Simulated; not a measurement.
# Li4Bi6Pr2, PBE: a self-consistent calculation at fixed positions

Program: an electronic-structure code (development build), plane waves with its own PAW datasets. The cell is a known structure type with other elements put in, at an estimated volume. It was generated, and needn't be a real material.

## Input

Lengths are in Å, energies in eV and positions fractional. Keys for the starting density, mixing and convergence are left out.

```yaml
crystal:
  lattice:
    - [0.0, 10.97471951, 0.0]
    - [5.89875736, -2.74367988, 0.0]
    - [0.0, 0.0, -4.30609267]
  atoms:
    - { symbol: Li, position: [0.32975, 0.319, 0.5] }
    - { symbol: Li, position: [0.82975, 0.319, 0.5] }
    - { symbol: Li, position: [0.17025, 0.681, 0.5] }
    - { symbol: Li, position: [0.67025, 0.681, 0.5] }
    - { symbol: Bi, position: [0.25, 0.0, 0.0] }
    - { symbol: Bi, position: [0.75, 0.0, 0.0] }
    - { symbol: Bi, position: [0.42845, 0.7138, 0.5] }
    - { symbol: Bi, position: [0.92845, 0.7138, 0.5] }
    - { symbol: Bi, position: [0.07155, 0.2862, 0.5] }
    - { symbol: Bi, position: [0.57155, 0.2862, 0.5] }
    - { symbol: Pr, position: [0.0, 0.0, 0.0], spin: 2.0 }
    - { symbol: Pr, position: [0.5, 0.0, 0.0], spin: -2.0 }
kpoints:
  mp_grid: { grid: [2, 3, 4], shift: [0.5, 0.5, 0.0] }
magnetization:
  spin_polarized: true
scf:
  occupations: { method: fermi_dirac, width: 0.0131 }
hamiltonian:
  pseudopotentials: { kind: paw }
  xc: pbe
basis:
  ecutwfc: 420
```

## Result

- Free energy: -89061.7839 eV per cell, -7421.8153 eV per atom (its zero depends on the PAW datasets)
- Energy extrapolated to zero smearing: -89061.7814 eV per cell
- Valence electrons: 128
- k-points at the start of the run: 9
- Spin: collinear
- Total spin moment of the cell: about 0.0 μB

Electrons near each atom are the smooth valence density's integral over a sphere (radii in Å: Li 1.40, Bi 1.40, Pr 1.40). The spheres may overlap, only waves up to 11 Å⁻¹ are summed, and the values aren't ionic charges. The spin moments are the program's own, from other spheres that don't overlap.

| Atom | Electrons | Spin moment, μB |
|---|---|---|
| Li 1 | 3.05 | 0.00 |
| Li 2 | 3.05 | 0.00 |
| Li 3 | 3.05 | 0.00 |
| Li 4 | 3.05 | 0.00 |
| Bi 5 | 13.12 | 0.00 |
| Bi 6 | 13.12 | 0.00 |
| Bi 7 | 13.18 | -0.01 |
| Bi 8 | 13.18 | 0.01 |
| Bi 9 | 13.18 | 0.01 |
| Bi 10 | 13.18 | -0.01 |
| Pr 11 | 11.06 | 1.59 |
| Pr 12 | 11.06 | -1.59 |

Long-wave Fourier components of the smooth valence density, as its integral over the cell times exp(-iG·r), in electrons:

| h k l | d, Å | Re | Im |
|---|---|---|---|
| 0 1 0 | 5.899 | 29.8 | 0.00 |
| 2 -1 0 | 4.976 | 19.2 | 0.00 |
| 2 0 0 | 4.976 | 19.2 | 0.00 |
| 0 0 1 | 4.306 | -13.4 | 0.00 |
| 0 1 1 | 3.478 | 43.4 | 0.00 |
| 0 1 -1 | 3.478 | 43.4 | 0.00 |
| 2 -1 1 | 3.256 | -21.9 | 0.00 |
| 2 -1 -1 | 3.256 | -21.9 | 0.00 |
| 2 0 1 | 3.256 | -21.9 | 0.00 |
| 2 0 -1 | 3.256 | -21.9 | 0.00 |
| 2 -2 0 | 3.196 | -27.6 | 0.00 |
| 2 1 0 | 3.196 | -27.6 | 0.00 |
| 0 2 0 | 2.949 | -5.84 | 0.00 |
| 4 -1 0 | 2.744 | 59.4 | 0.00 |

This state isn't known to be the ground state. An open f shell has many self-consistent states, and a run often ends in a higher one.
